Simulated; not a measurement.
# Cd2Ge2Li4S8, PBE: a self-consistent calculation at fixed positions

Program: an electronic-structure code (development build), plane waves with its own PAW datasets. The cell is a slab in vacuum. It was generated, and needn't be a real material.

## Input

Lengths are in Å, energies in eV and positions fractional. Keys for the starting density, mixing and convergence are left out.

```yaml
crystal:
  lattice:
    - [7.466709, 0.0, 0.0]
    - [-0.324514, 9.020532, 0.0]
    - [0.0, 0.0, 21.15144393]
  atoms:
    - { symbol: Cd, position: [0.993095, 0.043024, 0.46974996] }
    - { symbol: Cd, position: [0.454521, 0.442684, 0.51415345] }
    - { symbol: Ge, position: [0.484497, 0.028753, 0.46887412] }
    - { symbol: Ge, position: [0.973458, 0.465533, 0.51087799] }
    - { symbol: Li, position: [0.753077, 0.715471, 0.40546791] }
    - { symbol: Li, position: [0.709494, 0.782606, 0.59795259] }
    - { symbol: Li, position: [0.222773, 0.733519, 0.40186382] }
    - { symbol: Li, position: [0.23051, 0.772509, 0.58707389] }
    - { symbol: S, position: [0.957125, 0.225803, 0.55734606] }
    - { symbol: S, position: [0.464453, 0.605157, 0.59813618] }
    - { symbol: S, position: [0.728058, 0.887567, 0.48551007] }
    - { symbol: S, position: [0.77091, 0.472571, 0.44899485] }
    - { symbol: S, position: [0.232715, 0.90314, 0.49695814] }
    - { symbol: S, position: [0.196725, 0.48733, 0.45205243] }
    - { symbol: S, position: [0.464307, 0.173862, 0.54929634] }
    - { symbol: S, position: [0.970202, 0.606896, 0.58204245] }
kpoints:
  mp_grid: { grid: [3, 2, 1], shift: [0.0, 0.5, 0.0] }
magnetization:
  spin_polarized: false
scf:
  occupations: { method: fermi_dirac }
  lower_state_search: "off"
hamiltonian:
  pseudopotentials: { kind: paw }
  xc: pbe
efield:
  axis: 3
  dipole_correction: true
basis:
  ecutwfc: 420
```

## Result

- Free energy: -33138.0704 eV per cell, -2071.1294 eV per atom (its zero depends on the PAW datasets)
- Energy extrapolated to zero smearing: -33137.9138 eV per cell
- Valence electrons: 128
- k-points at the start of the run: 3
- Spin: not polarised

Electrons near each atom are the smooth valence density's integral over a sphere (radii in Å: Cd 1.40, Ge 1.40, Li 1.40, S 1.32). The spheres may overlap, only waves up to 11 Å⁻¹ are summed, and the values aren't ionic charges.

| Atom | Electrons |
|---|---|
| Cd 1 | 18.89 |
| Cd 2 | 18.91 |
| Ge 3 | 13.19 |
| Ge 4 | 14.04 |
| Li 5 | 2.67 |
| Li 6 | 2.56 |
| Li 7 | 2.47 |
| Li 8 | 2.89 |
| S 9 | 5.18 |
| S 10 | 5.30 |
| S 11 | 5.40 |
| S 12 | 5.57 |
| S 13 | 5.50 |
| S 14 | 5.56 |
| S 15 | 5.29 |
| S 16 | 5.56 |

Long-wave Fourier components of the smooth valence density, as the integral over the cell of the density times exp(-iG·r), in electrons:

| h k l | d, Å | Re | Im |
|---|---|---|---|
| 0 0 1 | 21.151 | -121 | 2.33 |
| 0 0 2 | 10.576 | 101 | -2.41 |
| 0 1 0 | 9.021 | -7.29 | -4.96 |
| 0 1 1 | 8.297 | 4.83 | -1.44 |
| 0 1 -1 | 8.297 | 6.83 | 15.0 |
| 1 0 0 | 7.462 | 2.88 | -3.28 |
| 0 0 3 | 7.051 | -75.3 | -0.64 |
| 1 0 1 | 7.037 | -2.13 | 0.23 |
| 1 0 -1 | 7.037 | -3.67 | 6.34 |
| 0 1 2 | 6.863 | -1.17 | 3.70 |
| 0 1 -2 | 6.863 | -3.35 | -26.2 |
| 1 0 2 | 6.097 | 1.31 | 1.97 |
| 1 0 -2 | 6.097 | 4.25 | -8.57 |
| 1 -1 0 | 5.854 | 5.50 | 1.19 |

This state isn't known to be the ground state.
